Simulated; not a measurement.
# FeMnAg2S4, PBE with spin-orbit coupling: a self-consistent calculation at fixed positions

Program: an electronic-structure code (development build), plane waves with its own PAW datasets. The cell is a known structure type with other elements put in, at an estimated volume. It was generated, and needn't be a real material.

## Input

Lengths are in Å, energies in eV and positions fractional. Keys for the starting density, mixing and convergence are left out.

```yaml
crystal:
  lattice:
    - [0.0, 5.66496372, 0.0]
    - [5.66496372, 0.0, 0.0]
    - [2.83248135, 2.83248135, -5.4083625]
  atoms:
    - { symbol: Fe, position: [0.0, 0.0, 0.0], spin: 4, spin_axis: [0.42086, 0.42086, -0.80359] }
    - { symbol: Mn, position: [0.5, 0.5, 0.0], spin: -4.5, spin_axis: [0.42086, 0.42086, -0.80359] }
    - { symbol: Ag, position: [0.25, 0.75, 0.5] }
    - { symbol: Ag, position: [0.75, 0.25, 0.5] }
    - { symbol: S, position: [0.377, 0.377, 0.736] }
    - { symbol: S, position: [0.623, 0.113, 0.264] }
    - { symbol: S, position: [0.887, 0.887, 0.736] }
    - { symbol: S, position: [0.113, 0.623, 0.264] }
kpoints:
  mp_grid: { grid: [4, 4, 4], shift: [0.0, 0.0, 0.5] }
magnetization:
  noncollinear: true
  spin_orbit: true
scf:
  occupations: { method: gaussian, width: 0.0323 }
hamiltonian:
  pseudopotentials: { kind: paw_fr }
  xc: pbe
basis:
  ecutwfc: 420
```

## Result

- Free energy: -27174.6771 eV per cell, -3396.8346 eV per atom (its zero depends on the PAW datasets)
- Energy extrapolated to zero smearing: -27174.6743 eV per cell
- Valence electrons: 93
- k-points at the start of the run: 32
- Spin: spinor wavefunctions
- Total spin moment of the cell: about (0.6, 0.6, -2.6) μB

Electrons near each atom are the smooth valence density's integral over a sphere (radii in Å: Fe 1.40, Mn 1.40, Ag 1.40, S 1.32). The spheres may overlap, only waves up to 11 Å⁻¹ are summed, and the values aren't ionic charges. The spin moments are the program's own, under a smooth weight round each atom that overlaps its neighbours', so an atom can show some of a neighbour's spin and they needn't add up to the total.

| Atom | Electrons | Spin moment (x, y, z), μB |
|---|---|---|
| Fe 1 | 15.14 | 2.32, 2.32, 0.02 |
| Mn 2 | 13.95 | -2.01, -2.01, -2.52 |
| Ag 3 | 18.30 | 0.02, 0.02, 0.05 |
| Ag 4 | 18.30 | 0.02, 0.02, 0.05 |
| S 5 | 5.43 | 0.05, 0.05, 0.03 |
| S 6 | 5.43 | 0.05, 0.05, 0.03 |
| S 7 | 5.43 | 0.05, 0.05, 0.03 |
| S 8 | 5.43 | 0.05, 0.05, 0.03 |

Long-wave Fourier components of the smooth valence density, as its integral over the cell times exp(-iG·r), in electrons:

| h k l | d, Å | Re | Im |
|---|---|---|---|
| 0 0 1 | 5.408 | -7.51 | 0.00 |
| 0 1 0 | 5.018 | 1.42 | 0.00 |
| 1 0 0 | 5.018 | 1.42 | 0.00 |
| 0 1 1 | 5.018 | 1.42 | 0.00 |
| 1 0 1 | 5.018 | 1.42 | 0.00 |
| 1 -1 0 | 4.006 | -5.03 | 0.00 |
| 1 1 1 | 4.006 | -5.03 | 0.00 |
| 1 1 0 | 3.219 | 48.8 | 11.7 |
| 1 -1 1 | 3.219 | 48.8 | 11.7 |
| 1 -1 -1 | 3.219 | 48.8 | -11.7 |
| 1 1 2 | 3.219 | 48.8 | -11.7 |
| 0 1 -1 | 3.042 | 0.70 | 0.00 |
| 1 0 -1 | 3.042 | 0.70 | 0.00 |
| 0 1 2 | 3.042 | 0.70 | 0.00 |

This state isn't known to be the ground state.
